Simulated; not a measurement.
# Cu2Na2H2, PBE: a self-consistent calculation at fixed positions

Program: an electronic-structure code (development build), plane waves with its own PAW datasets. The cell is a known structure type with other elements put in, then strained and with its atoms displaced. It was generated, and needn't be a real material.

## Input

Lengths are in Å, energies in eV and positions fractional. Keys for the starting density, mixing and convergence are left out.

```yaml
crystal:
  lattice:
    - [3.627253, 0.000673, -0.001172]
    - [0.000673, 3.626668, -0.001166]
    - [-0.001903, -0.001893, 5.890786]
  atoms:
    - { symbol: Cu, position: [0.714521, 0.246463, 0.518657] }
    - { symbol: Cu, position: [0.246847, 0.770326, 0.46674] }
    - { symbol: Na, position: [0.24262, 0.222644, 0.17934] }
    - { symbol: Na, position: [0.724258, 0.740225, 0.836045] }
    - { symbol: H, position: [0.266858, 0.222002, 0.722653] }
    - { symbol: H, position: [0.765974, 0.743156, 0.288514] }
kpoints:
  mp_grid: { grid: [5, 5, 3], shift: [0.0, 0.0, 0.5] }
magnetization:
  spin_polarized: false
scf:
  occupations: { method: gaussian, width: 0.1547 }
  lower_state_search: "off"
hamiltonian:
  pseudopotentials: { kind: paw }
  xc: pbe
basis:
  ecutwfc: 420
```

## Result

- Free energy: -16251.9438 eV per cell, -2708.6573 eV per atom (its zero depends on the PAW datasets)
- Energy extrapolated to zero smearing: -16251.9313 eV per cell
- Valence electrons: 58
- k-points at the start of the run: 38
- Spin: not polarised

Electrons near each atom are the smooth valence density's integral over a sphere (radii in Å: Cu 1.40, Na 1.40, H 0.66). The spheres may overlap, only waves up to 11 Å⁻¹ are summed, and the values aren't ionic charges.

| Atom | Electrons |
|---|---|
| Cu 1 | 18.50 |
| Cu 2 | 18.52 |
| Na 3 | 8.57 |
| Na 4 | 8.46 |
| H 5 | 0.54 |
| H 6 | 0.54 |

Long-wave Fourier components of the smooth valence density, as its integral over the cell times exp(-iG·r), in electrons:

| h k l | d, Å | Re | Im |
|---|---|---|---|
| 0 0 1 | 5.891 | -27.4 | -1.95 |
| 1 0 0 | 3.627 | -4.00 | -0.50 |
| 0 1 0 | 3.627 | 3.24 | -0.04 |
| 1 0 -1 | 3.090 | 17.8 | 2.43 |
| 0 1 -1 | 3.089 | 3.75 | 2.49 |
| 1 0 1 | 3.088 | -12.7 | -1.18 |
| 0 1 1 | 3.087 | -7.56 | -0.69 |
| 0 0 2 | 2.945 | 18.7 | 3.32 |
| 1 1 0 | 2.565 | 13.1 | -0.89 |
| 1 -1 0 | 2.564 | -13.0 | -5.06 |
| 1 1 -1 | 2.353 | -29.3 | -2.02 |
| 1 -1 -1 | 2.351 | 31.3 | 3.48 |
| 1 -1 1 | 2.351 | 28.9 | 5.30 |
| 1 1 1 | 2.351 | -30.5 | -3.90 |

This state isn't known to be the ground state.
